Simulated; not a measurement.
# EuKS2, a composed functional: a self-consistent calculation at fixed positions

Program: an electronic-structure code (development build), plane waves with its own PAW datasets. The cell is strained, with displaced atoms. It was generated, and needn't be a real material.

## Input

Lengths are in Å, energies in eV and positions fractional. Keys for the starting density, mixing and convergence are left out.

```yaml
crystal:
  lattice:
    - [4.228272, 0.137637, 0.154349]
    - [-1.80045, 1.188645, 6.965579]
    - [1.994939, -3.512269, 0.04606]
  atoms:
    - { symbol: Eu, position: [0.555323, 0.503796, 0.476866], spin: 7.0 }
    - { symbol: K, position: [0.945535, 0.991479, 0.06207] }
    - { symbol: S, position: [0.22186, 0.71817, 0.235842] }
    - { symbol: S, position: [0.817176, 0.296437, 0.77307] }
kpoints:
  mp_grid: { grid: [5, 3, 5], shift: [0.5, 0.5, 0.5] }
magnetization:
  spin_polarized: true
scf:
  occupations: { method: fermi_dirac }
hamiltonian:
  pseudopotentials: { kind: paw }
  xc: { exchange: { b88: 0.31, slater: 0.69 }, correlation: lyp }
basis:
  ecutwfc: 420
```

## Result

- Free energy: -11823.7912 eV per cell, -2955.9478 eV per atom (its zero depends on the PAW datasets)
- Energy extrapolated to zero smearing: -11823.7197 eV per cell
- Valence electrons: 38
- k-points at the start of the run: 38
- Spin: collinear
- Total spin moment of the cell: about 6.0 μB

Electrons near each atom are the smooth valence density's integral over a sphere (radii in Å: Eu 1.40, K 1.40, S 1.32). The spheres may overlap, only waves up to 11 Å⁻¹ are summed, and the values aren't ionic charges. The spin moments are the program's own, from other spheres that don't overlap.

| Atom | Electrons | Spin moment, μB |
|---|---|---|
| Eu 1 | 14.72 | 6.26 |
| K 2 | 7.89 | -0.01 |
| S 3 | 5.30 | -0.17 |
| S 4 | 5.31 | -0.16 |

Long-wave Fourier components of the smooth valence density, as its integral over the cell times exp(-iG·r), in electrons:

| h k l | d, Å | Re | Im |
|---|---|---|---|
| 0 1 0 | 7.017 | -9.62 | 0.89 |
| 1 0 0 | 3.727 | -2.86 | 5.61 |
| 0 0 1 | 3.516 | -4.63 | -3.79 |
| 0 2 0 | 3.509 | 10.6 | 0.64 |
| 1 -1 1 | 3.451 | -6.04 | 1.46 |
| 1 -1 0 | 3.443 | 9.02 | -1.31 |
| 1 0 1 | 3.405 | 10.2 | -1.52 |
| 0 1 -1 | 3.400 | 9.11 | 0.72 |
| 1 1 0 | 3.158 | 19.2 | -2.45 |
| 0 1 1 | 2.938 | 18.8 | -0.86 |
| 1 -2 1 | 2.860 | 18.7 | -2.42 |
| 1 1 1 | 2.782 | -1.28 | 1.50 |
| 0 2 -1 | 2.744 | -2.99 | 3.82 |
| 1 -2 0 | 2.698 | -3.04 | 3.63 |

This state isn't known to be the ground state.
